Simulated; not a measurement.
# BaTiO3, a composed functional: a self-consistent calculation at fixed positions

Program: an electronic-structure code (development build), plane waves with its own PAW datasets. The cell matches entry 1542140 of the Crystallography Open Database, at 1.027 times its volume per atom.

## Input

Lengths are in Å, energies in eV and positions fractional. Keys for the starting density, mixing and convergence are left out.

```yaml
crystal:
  lattice:
    - [4.03169208, 0.0, 0.0]
    - [0.0, 4.03169208, 0.0]
    - [0.0, 0.0, 4.03169208]
  atoms:
    - { symbol: Ba, position: [0.0, 0.0, 0.0] }
    - { symbol: Ti, position: [0.5, 0.5, 0.5], spin: 1.0 }
    - { symbol: O, position: [0.0, 0.5, 0.5] }
    - { symbol: O, position: [0.5, 0.0, 0.5] }
    - { symbol: O, position: [0.5, 0.5, 0.0] }
kpoints:
  mp_grid: { grid: [3, 3, 3], shift: [0, 0, 0] }
magnetization:
  spin_polarized: true
scf:
  occupations: { method: fermi_dirac }
hamiltonian:
  pseudopotentials: { kind: paw }
  xc:
    exchange: pbe
    correlation: pbe
    exx: { coeff: 0.26, omega: 0.185 }
basis:
  ecutwfc: 420
```

## Result

The hybrid ran on the mesh above. Its free energy and density were then corrected to a 5×5×5 mesh, by adding the change that a PBE run showed between the two meshes.

- Free energy: -10163.5997 eV per cell, -2032.7199 eV per atom (its zero depends on the PAW datasets)
- Valence electrons: 40
- k-points at the start of the run: 4
- Spin: collinear, with every site's spin moment under 0.01 μB

Electrons near each atom are the smooth valence density's integral over a sphere (radii in Å: Ba 1.40, Ti 1.40, O 0.95). The spheres may overlap, only waves up to 11 Å⁻¹ are summed, and the values aren't ionic charges.

| Atom | Electrons |
|---|---|
| Ba 1 | 7.42 |
| Ti 2 | 11.46 |
| O 3 | 5.73 |
| O 4 | 5.73 |
| O 5 | 5.73 |

Long-wave Fourier components of the smooth valence density, as its integral over the cell times exp(-iG·r), in electrons:

| h k l | d, Å | Re | Im |
|---|---|---|---|
| 0 0 1 | 4.032 | -8.47 | 0.00 |
| 0 1 0 | 4.032 | -8.47 | 0.00 |
| 1 0 0 | 4.032 | -8.47 | 0.00 |
| 0 1 1 | 2.851 | 5.47 | 0.00 |
| 0 1 -1 | 2.851 | 5.47 | 0.00 |
| 1 0 1 | 2.851 | 5.47 | 0.00 |
| 1 0 -1 | 2.851 | 5.47 | 0.00 |
| 1 1 0 | 2.851 | 5.47 | 0.00 |
| 1 -1 0 | 2.851 | 5.47 | 0.00 |
| 1 1 1 | 2.328 | 7.25 | 0.00 |
| 1 1 -1 | 2.328 | 7.25 | 0.00 |
| 1 -1 1 | 2.328 | 7.25 | 0.00 |
| 1 -1 -1 | 2.328 | 7.25 | 0.00 |
| 0 0 2 | 2.016 | 15.0 | 0.00 |

This state isn't known to be the ground state.
